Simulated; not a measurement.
# B4Pd4Ir4, PBE: a self-consistent calculation at fixed positions

Program: an electronic-structure code (development build), plane waves with its own PAW datasets. The cell is disordered. It was generated, and needn't be a real material.

## Input

Lengths are in Å, energies in eV and positions fractional. Keys for the starting density, mixing and convergence are left out.

```yaml
crystal:
  lattice:
    - [4.713064, -0.519979, 0.219537]
    - [-0.851733, 5.817598, -0.033301]
    - [0.661925, 0.29924, 5.571244]
  atoms:
    - { symbol: B, position: [0.492996, 0.23215, 0.309284] }
    - { symbol: B, position: [0.499288, 0.48424, 0.103104] }
    - { symbol: B, position: [0.937076, 0.451278, 0.141063] }
    - { symbol: B, position: [0.683431, 0.747939, 0.698647] }
    - { symbol: Pd, position: [0.223239, 0.609441, 0.393237] }
    - { symbol: Pd, position: [0.979274, 0.160156, 0.370545] }
    - { symbol: Pd, position: [0.265993, 0.966923, 0.067492] }
    - { symbol: Pd, position: [0.777321, 0.734527, 0.305411] }
    - { symbol: Ir, position: [0.820172, 0.078865, 0.955043] }
    - { symbol: Ir, position: [0.239173, 0.44367, 0.808985] }
    - { symbol: Ir, position: [0.747071, 0.393818, 0.667374] }
    - { symbol: Ir, position: [0.400854, 0.97213, 0.615792] }
kpoints:
  mp_grid: { grid: [4, 3, 3], shift: [0.5, 0.0, 0.0] }
magnetization:
  spin_polarized: false
scf:
  occupations: { method: gaussian, width: 0.1335 }
  lower_state_search: "off"
hamiltonian:
  pseudopotentials: { kind: paw }
  xc: pbe
basis:
  ecutwfc: 420
```

## Result

- Free energy: -76249.3816 eV per cell, -6354.1151 eV per atom (its zero depends on the PAW datasets)
- Energy extrapolated to zero smearing: -76249.3378 eV per cell
- Valence electrons: 152
- k-points at the start of the run: 18
- Spin: not polarised

Electrons near each atom are the smooth valence density's integral over a sphere (radii in Å: B 1.15, Pd 1.40, Ir 1.40). The spheres may overlap, only waves up to 11 Å⁻¹ are summed, and the values aren't ionic charges.

| Atom | Electrons |
|---|---|
| B 1 | 2.81 |
| B 2 | 2.84 |
| B 3 | 2.90 |
| B 4 | 2.76 |
| Pd 5 | 17.92 |
| Pd 6 | 17.80 |
| Pd 7 | 17.71 |
| Pd 8 | 17.87 |
| Ir 9 | 16.17 |
| Ir 10 | 16.33 |
| Ir 11 | 16.38 |
| Ir 12 | 16.10 |

Long-wave Fourier components of the smooth valence density, as its integral over the cell times exp(-iG·r), in electrons:

| h k l | d, Å | Re | Im |
|---|---|---|---|
| 0 1 0 | 5.674 | 7.82 | -3.60 |
| 0 0 1 | 5.534 | -11.1 | -6.07 |
| 1 0 0 | 4.526 | 10.5 | -5.89 |
| 0 1 1 | 4.114 | 33.7 | -15.5 |
| 1 -1 0 | 4.097 | -9.85 | 12.5 |
| 1 0 1 | 3.838 | 1.32 | -18.9 |
| 0 1 -1 | 3.825 | -2.40 | 2.51 |
| 1 -1 1 | 3.465 | 8.49 | -17.7 |
| 1 0 -1 | 3.243 | -1.30 | 12.6 |
| 1 1 0 | 3.160 | 5.14 | -9.63 |
| 1 -1 -1 | 3.144 | 5.74 | 13.1 |
| 1 1 1 | 2.954 | 2.80 | 4.43 |
| 0 2 0 | 2.837 | 19.7 | -7.45 |
| 0 0 2 | 2.767 | -3.53 | 12.2 |

This state isn't known to be the ground state.
